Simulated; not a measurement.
# Ba2O6NaOs, r2SCAN: a self-consistent calculation at fixed positions

Program: an electronic-structure code (development build), plane waves with its own PAW datasets. The cell is strained, with displaced atoms. It was generated, and needn't be a real material. It carries a charge of +2 e.

## Input

Lengths are in Å, energies in eV and positions fractional. Keys for the starting density, mixing and convergence are left out.

```yaml
crystal:
  lattice:
    - [-0.065739, 4.148658, 4.280181]
    - [4.165868, -0.056408, 4.27085]
    - [4.22328, 4.196739, -0.113821]
  atoms:
    - { symbol: Ba, position: [0.252223, 0.252102, 0.234154] }
    - { symbol: Ba, position: [0.754781, 0.733118, 0.753822] }
    - { symbol: O, position: [0.767751, 0.22995, 0.238509] }
    - { symbol: O, position: [0.237408, 0.764598, 0.235772] }
    - { symbol: O, position: [0.235703, 0.776452, 0.796153] }
    - { symbol: O, position: [0.77294, 0.202702, 0.777875] }
    - { symbol: O, position: [0.251108, 0.218122, 0.780378] }
    - { symbol: O, position: [0.777684, 0.769718, 0.240612] }
    - { symbol: Na, position: [0.507153, 0.491751, 0.502255] }
    - { symbol: Os, position: [0.002144, 0.983533, 0.024594] }
kpoints:
  mp_grid: { grid: [4, 4, 4], shift: [0.0, 0.0, 0.0] }
magnetization:
  spin_polarized: false
scf:
  occupations: { method: fermi_dirac, width: 0.0229 }
  lower_state_search: "off"
hamiltonian:
  pseudopotentials: { kind: paw }
  xc: r2scan
total_charge: 2
basis:
  ecutwfc: 500
```

## Result

- Free energy: -28247.6777 eV per cell, -2824.7678 eV per atom (its zero depends on the PAW datasets)
- Energy extrapolated to zero smearing: -28247.6675 eV per cell
- Valence electrons: 79
- k-points at the start of the run: 36
- Spin: not polarised

Electrons near each atom are the smooth valence density's integral over a sphere (radii in Å: Ba 1.40, O 0.95, Na 1.40, Os 1.40). The spheres may overlap, only waves up to 11 Å⁻¹ are summed, and the values aren't ionic charges.

| Atom | Electrons |
|---|---|
| Ba 1 | 7.23 |
| Ba 2 | 7.22 |
| O 3 | 5.55 |
| O 4 | 5.60 |
| O 5 | 5.61 |
| O 6 | 5.51 |
| O 7 | 5.47 |
| O 8 | 5.58 |
| Na 9 | 8.48 |
| Os 10 | 15.44 |

Long-wave Fourier components of the smooth valence density, as the integral over the cell of the density times exp(-iG·r), in electrons:

| h k l | d, Å | Re | Im |
|---|---|---|---|
| 0 0 1 | 4.993 | 9.85 | -2.11 |
| 1 0 0 | 4.919 | 7.72 | 0.07 |
| 0 1 0 | 4.906 | 9.02 | 1.00 |
| 1 1 1 | 4.820 | 8.38 | -1.25 |
| 1 1 0 | 4.330 | 18.5 | 1.76 |
| 0 1 1 | 4.226 | 18.9 | 0.39 |
| 1 0 1 | 4.200 | 18.2 | -4.61 |
| 1 0 -1 | 3.069 | 14.2 | 0.09 |
| 0 1 -1 | 3.052 | 14.2 | 1.44 |
| 1 -1 0 | 2.983 | 13.8 | -2.21 |
| 1 2 1 | 2.982 | 14.1 | 4.54 |
| 2 1 1 | 2.978 | 13.4 | -0.22 |
| 1 1 2 | 2.975 | 13.9 | -0.84 |
| 1 1 -1 | 2.636 | 0.27 | 1.96 |

This state isn't known to be the ground state.
